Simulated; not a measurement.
# Sb2Mg3, r2SCAN: a self-consistent calculation at fixed positions

Program: an electronic-structure code (development build), plane waves with its own PAW datasets. The cell is a crystal's, with a point defect. It was generated, and needn't be a real material.

## Input

Lengths are in Å, energies in eV and positions fractional. Keys for the starting density, mixing and convergence are left out.

```yaml
crystal:
  lattice:
    - [4.5682, 0.001269, 0.092054]
    - [-2.283001, 4.013538, -0.033324]
    - [0.145534, 0.023189, 7.319719]
  atoms:
    - { symbol: Sb, position: [0.329523, 0.6559, 0.630298] }
    - { symbol: Mg, position: [0.695029, 0.349453, 0.374171] }
    - { symbol: Mg, position: [0.335699, 0.658841, 0.232937] }
    - { symbol: Sb, position: [0.663549, 0.317924, 0.776475] }
    - { symbol: Mg, position: [0.99237, 0.96146, 0.011524] }
kpoints:
  mp_grid: { grid: [5, 5, 3], shift: [0.5, 0.5, 0.0] }
magnetization:
  spin_polarized: false
scf:
  occupations: { method: gaussian, width: 0.1297 }
  lower_state_search: "off"
hamiltonian:
  pseudopotentials: { kind: paw }
  xc: r2scan
basis:
  ecutwfc: 500
```

## Result

- Free energy: -18775.9261 eV per cell, -3755.1852 eV per atom (its zero depends on the PAW datasets)
- Energy extrapolated to zero smearing: -18775.9171 eV per cell
- Valence electrons: 60
- k-points at the start of the run: 38
- Spin: not polarised

Electrons near each atom are the smooth valence density's integral over a sphere (radii in Å: Sb 1.40, Mg 1.40). The spheres may overlap, only waves up to 11 Å⁻¹ are summed, and the values aren't ionic charges.

| Atom | Electrons |
|---|---|
| Sb 1 | 13.15 |
| Mg 2 | 8.87 |
| Mg 3 | 8.93 |
| Sb 4 | 13.17 |
| Mg 5 | 8.76 |

Long-wave Fourier components of the smooth valence density, as its integral over the cell times exp(-iG·r), in electrons:

| h k l | d, Å | Re | Im |
|---|---|---|---|
| 0 0 1 | 7.315 | -3.28 | 6.73 |
| 0 1 0 | 4.014 | -11.8 | 1.26 |
| 1 0 0 | 3.969 | -9.60 | 0.82 |
| 1 -1 0 | 3.968 | -11.3 | -0.31 |
| 0 0 2 | 3.658 | -10.4 | -1.97 |
| 1 0 1 | 3.546 | 7.88 | -1.38 |
| 1 -1 1 | 3.535 | 16.1 | -6.99 |
| 0 1 1 | 3.529 | 18.1 | -1.96 |
| 0 1 -1 | 3.510 | 8.03 | 1.06 |
| 1 -1 -1 | 3.442 | 8.28 | -0.67 |
| 1 0 -1 | 3.435 | 14.5 | 5.54 |
| 1 0 2 | 2.742 | -2.62 | -0.21 |
| 1 -1 2 | 2.733 | 30.1 | -3.16 |
| 0 1 2 | 2.712 | 29.5 | 1.92 |

This state isn't known to be the ground state.
